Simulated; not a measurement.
# Sn3Lu, a composed functional: a self-consistent calculation at fixed positions

Program: an electronic-structure code (development build), plane waves with its own PAW datasets. The cell is a known structure type with other elements put in, then strained and with its atoms displaced. It was generated, and needn't be a real material.

## Input

Lengths are in Å, energies in eV and positions fractional. Keys for the starting density, mixing and convergence are left out.

```yaml
crystal:
  lattice:
    - [4.656146, 0.004266, 0.022864]
    - [0.004266, 4.683305, 0.024219]
    - [0.022864, 0.024219, 4.674017]
  atoms:
    - { symbol: Sn, position: [0.01525, 0.469758, 0.546944] }
    - { symbol: Sn, position: [0.53491, 0.013742, 0.48042] }
    - { symbol: Sn, position: [0.547753, 0.508501, 0.034892] }
    - { symbol: Lu, position: [0.016824, 0.98852, 0.99938] }
kpoints:
  mp_grid: { grid: [4, 4, 4], shift: [0.5, 0.5, 0.5] }
magnetization:
  spin_polarized: false
scf:
  occupations: { method: fermi_dirac, width: 0.0494 }
  lower_state_search: "off"
hamiltonian:
  pseudopotentials: { kind: paw }
  xc:
    exchange: { pbe: { weight: 1.0, kappa: 1.072, mu: 0.2595 } }
    correlation: pbesol
basis:
  ecutwfc: 420
```

## Result

- Free energy: -33027.0974 eV per cell, -8256.7743 eV per atom (its zero depends on the PAW datasets)
- Energy extrapolated to zero smearing: -33027.0819 eV per cell
- Valence electrons: 67
- k-points at the start of the run: 32
- Spin: not polarised

Electrons near each atom are the smooth valence density's integral over a sphere (radii in Å: Sn 1.40, Lu 1.40). The spheres may overlap, only waves up to 11 Å⁻¹ are summed, and the values aren't ionic charges.

| Atom | Electrons |
|---|---|
| Sn 1 | 12.28 |
| Sn 2 | 12.28 |
| Sn 3 | 12.28 |
| Lu 4 | 22.84 |

Long-wave Fourier components of the smooth valence density, as the integral over the cell of the density times exp(-iG·r), in electrons:

| h k l | d, Å | Re | Im |
|---|---|---|---|
| 0 1 0 | 4.683 | 10.1 | -0.90 |
| 0 0 1 | 4.674 | 10.3 | -0.43 |
| 1 0 0 | 4.656 | 10.5 | 2.35 |
| 0 1 1 | 3.325 | 9.44 | 2.52 |
| 1 0 1 | 3.315 | 10.9 | 5.12 |
| 1 1 0 | 3.305 | 9.07 | -1.81 |
| 1 -1 0 | 3.299 | 9.07 | -1.65 |
| 0 1 -1 | 3.291 | 8.40 | 5.69 |
| 1 0 -1 | 3.283 | 8.73 | -5.92 |
| 1 1 1 | 2.717 | 37.0 | -7.32 |
| 1 -1 -1 | 2.696 | 37.7 | -4.89 |
| 1 -1 1 | 2.695 | 35.9 | -10.2 |
| 1 1 -1 | 2.680 | 36.7 | -1.84 |
| 0 2 0 | 2.342 | 32.7 | 2.64 |

This state isn't known to be the ground state.
